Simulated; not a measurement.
# In2N2, PBE: a self-consistent calculation at fixed positions

Program: an electronic-structure code (development build), plane waves with its own PAW datasets. The cell is disordered. It was generated, and needn't be a real material.

## Input

Lengths are in Å, energies in eV and positions fractional. Keys for the starting density, mixing and convergence are left out.

```yaml
crystal:
  lattice:
    - [3.299842, 0.45468, -0.837681]
    - [-0.232376, 4.436543, 0.860676]
    - [-0.055062, 0.547791, 4.314146]
  atoms:
    - { symbol: In, position: [0.740218, 0.864936, 0.244065] }
    - { symbol: In, position: [0.426646, 0.505915, 0.805908] }
    - { symbol: "N", position: [0.347885, 0.226624, 0.401642] }
    - { symbol: "N", position: [0.060482, 0.005996, 0.734955] }
kpoints:
  mp_grid: { grid: [5, 4, 5], shift: [0.0, 0.5, 0.5] }
magnetization:
  spin_polarized: false
scf:
  occupations: { method: fermi_dirac }
  lower_state_search: "off"
hamiltonian:
  pseudopotentials: { kind: paw }
  xc: pbe
basis:
  ecutwfc: 420
```

## Result

- Free energy: -11957.6757 eV per cell, -2989.4189 eV per atom (its zero depends on the PAW datasets)
- Energy extrapolated to zero smearing: -11957.6355 eV per cell
- Valence electrons: 36
- k-points at the start of the run: 50
- Spin: not polarised

Electrons near each atom are the smooth valence density's integral over a sphere (radii in Å: In 1.40, N 1.02). The spheres may overlap, only waves up to 11 Å⁻¹ are summed, and the values aren't ionic charges.

| Atom | Electrons |
|---|---|
| In 1 | 11.42 |
| In 2 | 11.42 |
| N 3 | 4.42 |
| N 4 | 4.45 |

Long-wave Fourier components of the smooth valence density, as the integral over the cell of the density times exp(-iG·r), in electrons:

| h k l | d, Å | Re | Im |
|---|---|---|---|
| 0 1 0 | 4.268 | 1.46 | 3.32 |
| 0 0 1 | 3.987 | -0.10 | 1.08 |
| 0 1 1 | 3.559 | 0.58 | -6.84 |
| 1 0 0 | 3.313 | -6.56 | 0.30 |
| 1 0 -1 | 2.956 | -11.1 | 3.04 |
| 1 1 0 | 2.780 | 0.94 | 7.33 |
| 1 -1 -1 | 2.608 | -1.28 | 0.70 |
| 0 1 -1 | 2.527 | -5.61 | 10.1 |
| 1 -1 0 | 2.480 | 14.4 | 4.63 |
| 1 1 -1 | 2.285 | 0.27 | -12.9 |
| 1 1 1 | 2.276 | 5.98 | 12.9 |
| 1 0 1 | 2.273 | 6.88 | -0.44 |
| 0 2 1 | 2.210 | 8.97 | 9.89 |
| 0 2 0 | 2.134 | 4.58 | 4.04 |

This state isn't known to be the ground state.
